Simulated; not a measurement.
# Cr4V2C4, PBE: a self-consistent calculation at fixed positions

Program: an electronic-structure code (development build), plane waves with its own PAW datasets. The cell matches entry 1530865 of the Crystallography Open Database, at 1.040 times its volume per atom.

## Input

Lengths are in Å, energies in eV and positions fractional. Keys for the starting density, mixing and convergence are left out.

```yaml
crystal:
  lattice:
    - [2.891914, 0.0, 0.0]
    - [1.445957, -4.703666, 0.0]
    - [0.0, 0.0, -7.091977]
  atoms:
    - { symbol: Cr, position: [0.142, 0.716, 0.931] }
    - { symbol: Cr, position: [0.858, 0.284, 0.431] }
    - { symbol: Cr, position: [0.858, 0.284, 0.069] }
    - { symbol: Cr, position: [0.142, 0.716, 0.569] }
    - { symbol: V, position: [0.406, 0.188, 0.75] }
    - { symbol: V, position: [0.594, 0.812, 0.25] }
    - { symbol: C, position: [0.755, 0.49, 0.75] }
    - { symbol: C, position: [0.245, 0.51, 0.25] }
    - { symbol: C, position: [0.5, 0.0, 0.0] }
    - { symbol: C, position: [0.5, 0.0, 0.5] }
kpoints:
  mp_grid: { grid: [6, 4, 3], shift: [0.5, 0.5, 0.5] }
magnetization:
  spin_polarized: false
scf:
  occupations: { method: fermi_dirac }
  lower_state_search: "off"
hamiltonian:
  pseudopotentials: { kind: paw }
  xc: pbe
basis:
  ecutwfc: 420
```

## Result

- Free energy: -20341.4688 eV per cell, -2034.1469 eV per atom (its zero depends on the PAW datasets)
- Energy extrapolated to zero smearing: -20341.3416 eV per cell
- Valence electrons: 98
- k-points at the start of the run: 24
- Spin: not polarised

Electrons near each atom are the smooth valence density's integral over a sphere (radii in Å: Cr 1.40, V 1.40, C 1.06). The spheres may overlap, only waves up to 11 Å⁻¹ are summed, and the values aren't ionic charges.

| Atom | Electrons |
|---|---|
| Cr 1 | 14.01 |
| Cr 2 | 14.01 |
| Cr 3 | 14.01 |
| Cr 4 | 14.01 |
| V 5 | 13.13 |
| V 6 | 13.13 |
| C 7 | 3.87 |
| C 8 | 3.87 |
| C 9 | 4.15 |
| C 10 | 4.15 |

Long-wave Fourier components of the smooth valence density, as its integral over the cell times exp(-iG·r), in electrons:

| h k l | d, Å | Re | Im |
|---|---|---|---|
| 0 1 0 | 4.704 | -1.76 | 0.00 |
| 0 1 1 | 3.920 | 0.70 | 0.00 |
| 0 1 -1 | 3.920 | -0.70 | 0.00 |
| 0 0 2 | 3.546 | 8.19 | 0.00 |
| 0 1 2 | 2.832 | -2.21 | 0.00 |
| 0 1 -2 | 2.832 | -2.21 | 0.00 |
| 1 0 0 | 2.764 | 5.03 | 0.00 |
| 1 1 0 | 2.764 | 5.03 | 0.00 |
| 1 0 1 | 2.575 | 15.3 | 0.00 |
| 1 0 -1 | 2.575 | -15.3 | 0.00 |
| 1 1 1 | 2.575 | -15.3 | 0.00 |
| 1 1 -1 | 2.575 | 15.3 | 0.00 |
| 0 2 0 | 2.352 | -31.2 | 0.00 |
| 0 2 1 | 2.232 | 13.6 | 0.00 |

This state isn't known to be the ground state.
